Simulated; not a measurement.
# PbBi2Cl6, r2SCAN: a self-consistent calculation at fixed positions

Program: an electronic-structure code (development build), plane waves with its own PAW datasets. The cell is a known structure type with other elements put in, at an estimated volume. It was generated, and needn't be a real material.

## Input

Lengths are in Å, energies in eV and positions fractional. Keys for the starting density, mixing and convergence are left out.

```yaml
crystal:
  lattice:
    - [0.0, 5.016667, 5.016667]
    - [5.016667, 0.0, 5.016667]
    - [5.016667, 5.016667, 0.0]
  atoms:
    - { symbol: Pb, position: [0.0, 0.0, 0.0] }
    - { symbol: Bi, position: [0.25, 0.25, 0.25] }
    - { symbol: Bi, position: [0.75, 0.75, 0.75] }
    - { symbol: Cl, position: [0.755, 0.245, 0.245] }
    - { symbol: Cl, position: [0.245, 0.755, 0.245] }
    - { symbol: Cl, position: [0.245, 0.755, 0.755] }
    - { symbol: Cl, position: [0.755, 0.245, 0.755] }
    - { symbol: Cl, position: [0.245, 0.245, 0.755] }
    - { symbol: Cl, position: [0.755, 0.755, 0.245] }
kpoints:
  mp_grid: { grid: [3, 3, 3], shift: [0.0, 0.0, 0.0] }
magnetization:
  spin_polarized: false
scf:
  occupations: { method: cold, width: 0.1379 }
  lower_state_search: "off"
hamiltonian:
  pseudopotentials: { kind: paw }
  xc: r2scan
basis:
  ecutwfc: 500
```

## Result

- Free energy: -43246.4753 eV per cell, -4805.1639 eV per atom (its zero depends on the PAW datasets)
- Energy extrapolated to zero smearing: -43246.4603 eV per cell
- Valence electrons: 86
- k-points at the start of the run: 4
- Spin: not polarised

Electrons near each atom are the smooth valence density's integral over a sphere (radii in Å: Pb 1.40, Bi 1.40, Cl 1.28). The spheres may overlap, only waves up to 11 Å⁻¹ are summed, and the values aren't ionic charges.

| Atom | Electrons |
|---|---|
| Pb 1 | 12.18 |
| Bi 2 | 12.48 |
| Bi 3 | 12.48 |
| Cl 4 | 6.20 |
| Cl 5 | 6.20 |
| Cl 6 | 6.20 |
| Cl 7 | 6.20 |
| Cl 8 | 6.20 |
| Cl 9 | 6.20 |

Long-wave Fourier components of the smooth valence density, as its integral over the cell times exp(-iG·r), in electrons:

| h k l | d, Å | Re | Im |
|---|---|---|---|
| 0 0 1 | 5.793 | 12.4 | 0.00 |
| 0 1 0 | 5.793 | 12.4 | 0.00 |
| 1 0 0 | 5.793 | 12.4 | 0.00 |
| 1 1 1 | 5.793 | 12.4 | 0.00 |
| 0 1 1 | 5.017 | -1.08 | 0.00 |
| 1 0 1 | 5.017 | -1.08 | 0.00 |
| 1 1 0 | 5.017 | -1.08 | 0.00 |
| 1 2 1 | 3.547 | 18.2 | 0.00 |
| 2 1 1 | 3.547 | 18.2 | 0.00 |
| 0 1 -1 | 3.547 | 18.2 | 0.00 |
| 1 0 -1 | 3.547 | 18.2 | 0.00 |
| 1 1 2 | 3.547 | 18.2 | 0.00 |
| 1 -1 0 | 3.547 | 18.2 | 0.00 |
| 0 1 2 | 3.025 | 7.23 | 0.00 |

This state isn't known to be the ground state.
